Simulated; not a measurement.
# Cu2Ca3Zn2P4, a composed functional: a self-consistent calculation at fixed positions

Program: an electronic-structure code (development build), plane waves with its own PAW datasets. The cell matches entry 1521049 of the Crystallography Open Database, at 0.995 times its volume per atom.

## Input

Lengths are in Å, energies in eV and positions fractional. Keys for the starting density, mixing and convergence are left out.

```yaml
crystal:
  lattice:
    - [4.02777585, 0.0, 0.0]
    - [-2.01388793, 3.48815972, 0.0]
    - [0.0, 0.0, 14.58146716]
  atoms:
    - { symbol: Cu, position: [0.3333, 0.6667, 0.1353] }
    - { symbol: Cu, position: [0.6667, 0.3333, 0.8647] }
    - { symbol: Ca, position: [0.0, 0.0, 0.0] }
    - { symbol: Zn, position: [0.3333, 0.6667, 0.5615] }
    - { symbol: Zn, position: [0.6667, 0.3333, 0.4385] }
    - { symbol: P, position: [0.3333, 0.6667, 0.8668] }
    - { symbol: P, position: [0.6667, 0.3333, 0.1332] }
    - { symbol: Ca, position: [0.0, 0.0, 0.2697] }
    - { symbol: Ca, position: [0.0, 0.0, 0.7303] }
    - { symbol: P, position: [0.3333, 0.6667, 0.3883] }
    - { symbol: P, position: [0.6667, 0.3333, 0.6117] }
kpoints:
  mp_grid: { grid: [5, 5, 2], shift: [0.0, 0.0, 0.0] }
magnetization:
  spin_polarized: false
scf:
  occupations: { method: fermi_dirac }
  lower_state_search: "off"
hamiltonian:
  pseudopotentials: { kind: paw }
  xc: { exchange: { rpbe: 0.69, slater: 0.31 }, correlation: lyp }
basis:
  ecutwfc: 420
```

## Result

- Free energy: -28165.5583 eV per cell, -2560.5053 eV per atom (its zero depends on the PAW datasets)
- Energy extrapolated to zero smearing: -28165.5380 eV per cell
- Valence electrons: 112
- k-points at the start of the run: 18
- Spin: not polarised

Electrons near each atom are the smooth valence density's integral over a sphere (radii in Å: Cu 1.40, Ca 1.40, Zn 1.40, P 1.39). The spheres may overlap, only waves up to 11 Å⁻¹ are summed, and the values aren't ionic charges.

| Atom | Electrons |
|---|---|
| Cu 1 | 18.81 |
| Cu 2 | 18.81 |
| Ca 3 | 8.50 |
| Zn 4 | 11.37 |
| Zn 5 | 11.37 |
| P 6 | 4.70 |
| P 7 | 4.70 |
| Ca 8 | 8.48 |
| Ca 9 | 8.48 |
| P 10 | 4.69 |
| P 11 | 4.69 |

Long-wave Fourier components of the smooth valence density, as its integral over the cell times exp(-iG·r), in electrons:

| h k l | d, Å | Re | Im |
|---|---|---|---|
| 0 0 1 | 14.582 | 9.34 | 0.00 |
| 0 0 2 | 7.291 | 3.58 | 0.00 |
| 0 0 3 | 4.861 | -25.3 | 0.00 |
| 0 0 4 | 3.645 | -22.1 | 0.00 |
| 0 1 0 | 3.488 | -10.6 | 0.00 |
| 1 0 0 | 3.488 | -10.6 | 0.00 |
| 1 -1 0 | 3.488 | -10.6 | 0.00 |
| 0 1 1 | 3.392 | 16.8 | 0.00 |
| 0 1 -1 | 3.392 | -10.7 | 0.00 |
| 1 0 1 | 3.392 | -10.7 | 0.00 |
| 1 0 -1 | 3.392 | 16.8 | 0.00 |
| 1 -1 1 | 3.392 | 16.8 | 0.00 |
| 1 -1 -1 | 3.392 | -10.7 | 0.00 |
| 0 1 2 | 3.147 | 19.1 | 0.00 |

This state isn't known to be the ground state.
